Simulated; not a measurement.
# Mg4Tm4, r2SCAN: a self-consistent calculation at fixed positions

Program: an electronic-structure code (development build), plane waves with its own PAW datasets. The cell is strained, with displaced atoms. It was generated, and needn't be a real material.

## Input

Lengths are in Å, energies in eV and positions fractional. Keys for the starting density, mixing and convergence are left out.

```yaml
crystal:
  lattice:
    - [3.727178, 0.005325, -3.828306]
    - [0.39202, 7.567754, 0.38137]
    - [3.630933, 0.386695, 3.732061]
  atoms:
    - { symbol: Mg, position: [0.928046, 0.024799, 0.005035] }
    - { symbol: Mg, position: [0.015315, 0.464276, 0.009922] }
    - { symbol: Mg, position: [0.452941, 0.017375, 0.470624] }
    - { symbol: Mg, position: [0.504373, 0.517088, 0.420442] }
    - { symbol: Tm, position: [0.045561, 0.239627, 0.513964] }
    - { symbol: Tm, position: [0.996514, 0.72182, 0.552638] }
    - { symbol: Tm, position: [0.546328, 0.239584, 0.924665] }
    - { symbol: Tm, position: [0.479023, 0.726511, 0.985889] }
kpoints:
  mp_grid: { grid: [4, 3, 4], shift: [0.0, 0.0, 0.5] }
magnetization:
  spin_polarized: false
scf:
  occupations: { method: fermi_dirac }
  lower_state_search: standard
hamiltonian:
  pseudopotentials: { kind: paw }
  xc: r2scan
basis:
  ecutwfc: 500
```

## Result

- Free energy: -59391.6091 eV per cell, -7423.9511 eV per atom (its zero depends on the PAW datasets)
- Energy extrapolated to zero smearing: -59391.0014 eV per cell
- Valence electrons: 132
- k-points at the start of the run: 24
- Spin: not polarised

Electrons near each atom are the smooth valence density's integral over a sphere (radii in Å: Mg 1.40, Tm 1.40). The spheres may overlap, only waves up to 11 Å⁻¹ are summed, and the values aren't ionic charges.

| Atom | Electrons |
|---|---|
| Mg 1 | 9.03 |
| Mg 2 | 9.03 |
| Mg 3 | 9.00 |
| Mg 4 | 9.07 |
| Tm 5 | 20.91 |
| Tm 6 | 20.82 |
| Tm 7 | 20.92 |
| Tm 8 | 20.88 |

Long-wave Fourier components of the smooth valence density, as its integral over the cell times exp(-iG·r), in electrons:

| h k l | d, Å | Re | Im |
|---|---|---|---|
| 0 1 0 | 7.506 | -4.00 | -4.04 |
| 1 0 0 | 5.341 | -0.35 | -1.42 |
| 0 0 1 | 5.164 | 0.10 | 12.4 |
| 0 1 1 | 4.577 | 2.20 | 2.06 |
| 1 1 0 | 4.362 | 1.33 | -0.95 |
| 1 -1 0 | 4.342 | -3.13 | 5.01 |
| 0 1 -1 | 3.991 | -3.05 | -2.03 |
| 1 0 -1 | 3.764 | -34.9 | 9.14 |
| 0 2 0 | 3.753 | -38.5 | -18.2 |
| 1 0 1 | 3.663 | -38.5 | 13.8 |
| 1 -1 -1 | 3.513 | -19.1 | 17.1 |
| 1 1 1 | 3.440 | 4.62 | 1.49 |
| 0 2 1 | 3.271 | 3.42 | -15.9 |
| 1 1 -1 | 3.234 | 25.3 | 3.87 |

This state isn't known to be the ground state.
